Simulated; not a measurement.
# RhMn3N, a composed functional: a self-consistent calculation at fixed positions

Program: an electronic-structure code (development build), plane waves with its own PAW datasets. The cell matches entry 1009048 of the Crystallography Open Database, at 1.045 times its volume per atom.

## Input

Lengths are in Å, energies in eV and positions fractional. Keys for the starting density, mixing and convergence are left out.

```yaml
crystal:
  lattice:
    - [3.99601608, 0.0, 0.0]
    - [0.0, 3.99601608, 0.0]
    - [0.0, 0.0, 3.99601608]
  atoms:
    - { symbol: Rh, position: [0.0, 0.0, 0.0], spin: 1.0 }
    - { symbol: Mn, position: [0.0, 0.5, 0.5], spin: -4.5 }
    - { symbol: Mn, position: [0.5, 0.0, 0.5], spin: 4.5 }
    - { symbol: Mn, position: [0.5, 0.5, 0.0], spin: -4.5 }
    - { symbol: "N", position: [0.5, 0.5, 0.5], spin: 0.0 }
kpoints:
  mp_grid: { grid: [3, 3, 3], shift: [0, 0, 0] }
magnetization:
  spin_polarized: true
scf:
  occupations: { method: cold, width: 0.0124 }
hamiltonian:
  pseudopotentials: { kind: paw }
  xc:
    exchange: pbe
    correlation: pbe
    exx: { coeff: 0.293, omega: 0.329 }
basis:
  ecutwfc: 420
```

## Result

The hybrid ran on the mesh above. Its free energy and density were then corrected to a 5×5×5 mesh, by adding the change that a PBE run showed between the two meshes.

- Free energy: -18484.9285 eV per cell, -3696.9857 eV per atom (its zero depends on the PAW datasets)
- Valence electrons: 67
- Spin: collinear
- Total spin moment of the cell: about -5.0 μB

Electrons near each atom are the smooth valence density's integral over a sphere (radii in Å: Rh 1.40, Mn 1.40, N 1.02). The spheres may overlap, only waves up to 11 Å⁻¹ are summed, and the values aren't ionic charges. The spin moments are the program's own, from other spheres that don't overlap.

| Atom | Electrons | Spin moment, μB |
|---|---|---|
| Rh 1 | 16.30 | -0.69 |
| Mn 2 | 14.60 | -3.65 |
| Mn 3 | 14.61 | 3.51 |
| Mn 4 | 14.60 | -3.65 |
| N 5 | 5.17 | 0.04 |

Long-wave Fourier components of the smooth valence density, as its integral over the cell times exp(-iG·r), in electrons:

| h k l | d, Å | Re | Im |
|---|---|---|---|
| 0 0 1 | 3.996 | -2.90 | 0.00 |
| 0 1 0 | 3.996 | -2.84 | 0.00 |
| 1 0 0 | 3.996 | -2.90 | 0.00 |
| 0 1 1 | 2.826 | 3.53 | 0.00 |
| 0 1 -1 | 2.826 | 3.53 | 0.00 |
| 1 0 1 | 2.826 | 3.43 | 0.00 |
| 1 0 -1 | 2.826 | 3.43 | 0.00 |
| 1 1 0 | 2.826 | 3.52 | 0.00 |
| 1 -1 0 | 2.826 | 3.52 | 0.00 |
| 1 1 1 | 2.307 | 31.2 | 0.00 |
| 1 1 -1 | 2.307 | 31.2 | 0.00 |
| 1 -1 1 | 2.307 | 31.2 | 0.00 |
| 1 -1 -1 | 2.307 | 31.2 | 0.00 |
| 0 0 2 | 1.998 | 31.3 | 0.00 |

This state isn't known to be the ground state.
